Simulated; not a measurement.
# K4Br4, PBE: a self-consistent calculation at fixed positions

Program: an electronic-structure code (development build), plane waves with its own PAW datasets. The cell is a known structure type with other elements put in, at an estimated volume. It was generated, and needn't be a real material.

## Input

Lengths are in Å, energies in eV and positions fractional. Keys for the starting density, mixing and convergence are left out.

```yaml
crystal:
  lattice:
    - [10.195345, 0.0, 0.0]
    - [0.0, 5.64341, 0.0]
    - [0.0, 0.0, 6.822738]
  atoms:
    - { symbol: K, position: [0.33893, 0.42775, 0.10116] }
    - { symbol: K, position: [0.83893, 0.07225, 0.10116] }
    - { symbol: K, position: [0.66107, 0.57225, 0.60116] }
    - { symbol: K, position: [0.16107, 0.92775, 0.60116] }
    - { symbol: Br, position: [0.15876, 0.92638, 0.10104] }
    - { symbol: Br, position: [0.65876, 0.57362, 0.10105] }
    - { symbol: Br, position: [0.84124, 0.07362, 0.60104] }
    - { symbol: Br, position: [0.34124, 0.42638, 0.60104] }
kpoints:
  mp_grid: { grid: [2, 3, 3], shift: [0.5, 0.0, 0.0] }
magnetization:
  spin_polarized: false
scf:
  occupations: { method: fermi_dirac, width: 0.024 }
  lower_state_search: "off"
hamiltonian:
  pseudopotentials: { kind: paw }
  xc: pbe
basis:
  ecutwfc: 420
```

## Result

- Free energy: -17297.5947 eV per cell, -2162.1993 eV per atom (its zero depends on the PAW datasets)
- Energy extrapolated to zero smearing: -17297.5947 eV per cell
- Valence electrons: 64
- k-points at the start of the run: 4
- Spin: not polarised

Electrons near each atom are the smooth valence density's integral over a sphere (radii in Å: K 1.40, Br 1.40). The spheres may overlap, only waves up to 11 Å⁻¹ are summed, and the values aren't ionic charges.

| Atom | Electrons |
|---|---|
| K 1 | 7.80 |
| K 2 | 7.80 |
| K 3 | 7.80 |
| K 4 | 7.80 |
| Br 5 | 6.08 |
| Br 6 | 6.08 |
| Br 7 | 6.08 |
| Br 8 | 6.08 |

Long-wave Fourier components of the smooth valence density, as its integral over the cell times exp(-iG·r), in electrons:

| h k l | d, Å | Re | Im |
|---|---|---|---|
| 2 0 0 | 5.098 | -21.1 | 0.00 |
| 1 1 0 | 4.938 | 23.4 | 0.00 |
| 1 -1 0 | 4.938 | 23.4 | 0.00 |
| 0 1 1 | 4.349 | -1.69 | -2.28 |
| 0 1 -1 | 4.349 | 1.69 | -2.28 |
| 2 0 1 | 4.084 | 3.68 | 4.97 |
| 2 0 -1 | 4.084 | -3.68 | 4.97 |
| 1 1 1 | 4.000 | 3.39 | 4.57 |
| 1 1 -1 | 4.000 | -3.39 | 4.57 |
| 1 -1 1 | 4.000 | 3.39 | 4.57 |
| 1 -1 -1 | 4.000 | -3.39 | 4.57 |
| 2 1 0 | 3.783 | 16.2 | 0.00 |
| 2 -1 0 | 3.783 | -16.2 | 0.00 |
| 0 0 2 | 3.411 | 10.9 | -35.1 |

This state isn't known to be the ground state.
